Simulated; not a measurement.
# Nd2Ru4, a composed functional: a self-consistent calculation at fixed positions

Program: an electronic-structure code (development build), plane waves with its own PAW datasets. The cell is a known structure type with other elements put in, then strained and with its atoms displaced. It was generated, and needn't be a real material.

## Input

Lengths are in Å, energies in eV and positions fractional. Keys for the starting density, mixing and convergence are left out.

```yaml
crystal:
  lattice:
    - [0.017312, 3.711771, 3.719937]
    - [3.753292, 0.003876, 3.733374]
    - [3.726269, 3.698185, 0.030899]
  atoms:
    - { symbol: Nd, position: [0.997252, 0.995229, 0.022889] }
    - { symbol: Nd, position: [0.254546, 0.247756, 0.227865] }
    - { symbol: Ru, position: [0.612605, 0.687571, 0.542726] }
    - { symbol: Ru, position: [0.133907, 0.63849, 0.598861] }
    - { symbol: Ru, position: [0.524669, 0.666535, 0.142713] }
    - { symbol: Ru, position: [0.68946, 0.096897, 0.578782] }
kpoints:
  mp_grid: { grid: [4, 4, 4], shift: [0.5, 0.0, 0.0] }
magnetization:
  spin_polarized: false
scf:
  occupations: { method: fermi_dirac, width: 0.1046 }
  lower_state_search: standard
hamiltonian:
  pseudopotentials: { kind: paw }
  xc: { exchange: r2scan, correlation: pbesol }
basis:
  ecutwfc: 500
```

## Result

- Free energy: -38299.0168 eV per cell, -6383.1695 eV per atom (its zero depends on the PAW datasets)
- Energy extrapolated to zero smearing: -38298.6955 eV per cell
- Valence electrons: 92
- k-points at the start of the run: 32
- Spin: not polarised

Electrons near each atom are the smooth valence density's integral over a sphere (radii in Å: Nd 1.40, Ru 1.40). The spheres may overlap, only waves up to 11 Å⁻¹ are summed, and the values aren't ionic charges.

| Atom | Electrons |
|---|---|
| Nd 1 | 11.94 |
| Nd 2 | 11.86 |
| Ru 3 | 15.55 |
| Ru 4 | 15.71 |
| Ru 5 | 15.72 |
| Ru 6 | 15.51 |

Long-wave Fourier components of the smooth valence density, as its integral over the cell times exp(-iG·r), in electrons:

| h k l | d, Å | Re | Im |
|---|---|---|---|
| 1 1 1 | 4.310 | -8.00 | -10.3 |
| 0 1 0 | 4.304 | 0.78 | 15.5 |
| 1 0 0 | 4.283 | -8.92 | 3.05 |
| 0 0 1 | 4.262 | -14.6 | -3.92 |
| 0 1 1 | 3.731 | 1.39 | -4.14 |
| 1 1 0 | 3.711 | 4.77 | 1.42 |
| 1 0 1 | 3.703 | -1.81 | -1.56 |
| 1 2 1 | 2.647 | 11.1 | -0.59 |
| 1 -1 0 | 2.632 | 8.01 | 14.6 |
| 2 1 1 | 2.627 | 7.31 | 1.72 |
| 1 1 2 | 2.625 | 11.8 | -2.22 |
| 1 0 -1 | 2.615 | 10.1 | -12.9 |
| 0 1 -1 | 2.615 | 7.09 | -6.23 |
| 0 2 1 | 2.255 | 8.45 | 17.9 |

This state isn't known to be the ground state.
